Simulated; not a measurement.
# SnSe4Cu2Hg, PBE: a self-consistent calculation at fixed positions

Program: an electronic-structure code (development build), plane waves with its own PAW datasets. The cell matches entry 1531986 of the Crystallography Open Database, at 0.984 times its volume per atom.

## Input

Lengths are in Å, energies in eV and positions fractional. Keys for the starting density, mixing and convergence are left out.

```yaml
crystal:
  lattice:
    - [0.0, 5.796962, 0.0]
    - [5.796962, 0.0, 0.0]
    - [2.898481, 2.898481, -5.677767]
  atoms:
    - { symbol: Sn, position: [0.5, 0.5, 0.0] }
    - { symbol: Se, position: [0.3973, 0.3973, 0.7236] }
    - { symbol: Se, position: [0.6027, 0.1209, 0.2764] }
    - { symbol: Se, position: [0.8791, 0.8791, 0.7236] }
    - { symbol: Se, position: [0.1209, 0.6027, 0.2764] }
    - { symbol: Cu, position: [0.75, 0.25, 0.5] }
    - { symbol: Cu, position: [0.25, 0.75, 0.5] }
    - { symbol: Hg, position: [0.0, 0.0, 0.0] }
kpoints:
  mp_grid: { grid: [4, 4, 3], shift: [0.0, 0.0, 0.0] }
magnetization:
  spin_polarized: false
scf:
  occupations: { method: fermi_dirac }
  lower_state_search: "off"
hamiltonian:
  pseudopotentials: { kind: paw }
  xc: pbe
basis:
  ecutwfc: 420
```

## Result

- Free energy: -54966.2579 eV per cell, -6870.7822 eV per atom (its zero depends on the PAW datasets)
- Energy extrapolated to zero smearing: -54966.2474 eV per cell
- Valence electrons: 136
- k-points at the start of the run: 17
- Spin: not polarised

Electrons near each atom are the smooth valence density's integral over a sphere (radii in Å: Sn 1.40, Se 1.40, Cu 1.40, Hg 1.40). The spheres may overlap, only waves up to 11 Å⁻¹ are summed, and the values aren't ionic charges.

| Atom | Electrons |
|---|---|
| Sn 1 | 12.37 |
| Se 2 | 15.12 |
| Se 3 | 15.12 |
| Se 4 | 15.12 |
| Se 5 | 15.12 |
| Cu 6 | 18.60 |
| Cu 7 | 18.60 |
| Hg 8 | 18.62 |

Long-wave Fourier components of the smooth valence density, as its integral over the cell times exp(-iG·r), in electrons:

| h k l | d, Å | Re | Im |
|---|---|---|---|
| 0 0 1 | 5.678 | -15.4 | 0.00 |
| 0 1 0 | 5.163 | 3.54 | 0.00 |
| 0 1 1 | 5.163 | 3.54 | 0.00 |
| 1 0 0 | 5.163 | 3.54 | 0.00 |
| 1 0 1 | 5.163 | 3.54 | 0.00 |
| 1 1 1 | 4.099 | -7.21 | 0.00 |
| 1 -1 0 | 4.099 | -7.21 | 0.00 |
| 1 1 0 | 3.324 | 52.7 | 45.5 |
| 1 1 2 | 3.324 | 52.7 | -45.5 |
| 1 -1 1 | 3.324 | 52.7 | 45.5 |
| 1 -1 -1 | 3.324 | 52.7 | -45.5 |
| 0 1 2 | 3.169 | 6.85 | 0.00 |
| 0 1 -1 | 3.169 | 6.85 | 0.00 |
| 1 0 2 | 3.169 | 6.85 | 0.00 |

This state isn't known to be the ground state.
